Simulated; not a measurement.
# Rb2Zr2CrSe6, PBE: a self-consistent calculation at fixed positions

Program: an electronic-structure code (development build), plane waves with its own PAW datasets. The cell is a crystal's, with a point defect. It was generated, and needn't be a real material.

## Input

Lengths are in Å, energies in eV and positions fractional. Keys for the starting density, mixing and convergence are left out.

```yaml
crystal:
  lattice:
    - [3.952043, 0.002802, -0.000458]
    - [1.970336, -8.043476, 0.014375]
    - [0.001199, 0.018835, -10.367935]
  atoms:
    - { symbol: Rb, position: [0.75008, 0.514697, 0.748066] }
    - { symbol: Rb, position: [0.256374, 0.493401, 0.244965] }
    - { symbol: Zr, position: [0.020185, 0.99478, 0.000145] }
    - { symbol: Zr, position: [0.00117, 0.00322, 0.496918] }
    - { symbol: Cr, position: [0.477276, 0.071036, 0.754796], spin: 3.0 }
    - { symbol: Se, position: [0.38948, 0.215778, 0.954562] }
    - { symbol: Se, position: [0.610329, 0.770717, 0.452245] }
    - { symbol: Se, position: [0.608848, 0.778842, 0.052492] }
    - { symbol: Se, position: [0.390784, 0.227134, 0.549004] }
    - { symbol: Se, position: [0.057518, 0.883448, 0.750374] }
    - { symbol: Se, position: [0.92757, 0.120212, 0.25195] }
kpoints:
  mp_grid: { grid: [5, 3, 2], shift: [0.0, 0.5, 0.0] }
magnetization:
  spin_polarized: true
scf:
  occupations: { method: methfessel_paxton, width: 0.0984 }
hamiltonian:
  pseudopotentials: { kind: paw }
  xc: pbe
basis:
  ecutwfc: 420
```

## Result

- Free energy: -51106.5753 eV per cell, -4646.0523 eV per atom (its zero depends on the PAW datasets)
- Energy extrapolated to zero smearing: -51106.5757 eV per cell
- Valence electrons: 152
- k-points at the start of the run: 16
- Spin: collinear
- Total spin moment of the cell: about 4.0 μB

Electrons near each atom are the smooth valence density's integral over a sphere (radii in Å: Rb 1.40, Zr 1.40, Cr 1.40, Se 1.40). The spheres may overlap, only waves up to 11 Å⁻¹ are summed, and the values aren't ionic charges. The spin moments are the program's own, from other spheres that don't overlap.

| Atom | Electrons | Spin moment, μB |
|---|---|---|
| Rb 1 | 7.46 | 0.01 |
| Rb 2 | 7.46 | 0.00 |
| Zr 3 | 9.93 | 0.10 |
| Zr 4 | 9.86 | 0.07 |
| Cr 5 | 13.33 | 2.96 |
| Se 6 | 15.19 | -0.01 |
| Se 7 | 14.99 | 0.02 |
| Se 8 | 15.04 | 0.03 |
| Se 9 | 15.13 | -0.01 |
| Se 10 | 15.19 | -0.03 |
| Se 11 | 14.97 | -0.01 |

Long-wave Fourier components of the smooth valence density, as its integral over the cell times exp(-iG·r), in electrons:

| h k l | d, Å | Re | Im |
|---|---|---|---|
| 0 0 1 | 10.368 | 0.36 | 12.5 |
| 0 1 0 | 8.045 | 49.7 | -5.17 |
| 0 1 -1 | 6.367 | -0.25 | -11.1 |
| 0 1 1 | 6.345 | 3.81 | 11.7 |
| 0 0 2 | 5.184 | 10.7 | -0.28 |
| 0 1 -2 | 4.365 | 5.14 | 2.94 |
| 0 1 2 | 4.350 | 6.05 | 6.30 |
| 0 2 0 | 4.022 | -12.9 | -10.1 |
| 1 0 0 | 3.839 | -11.9 | -1.42 |
| 1 1 0 | 3.837 | -10.3 | 2.57 |
| 0 2 -1 | 3.755 | 11.4 | -7.28 |
| 0 2 1 | 3.745 | -8.79 | 7.75 |
| 1 0 1 | 3.602 | 9.72 | -10.9 |
| 1 0 -1 | 3.599 | -10.6 | 7.95 |

This state isn't known to be the ground state.
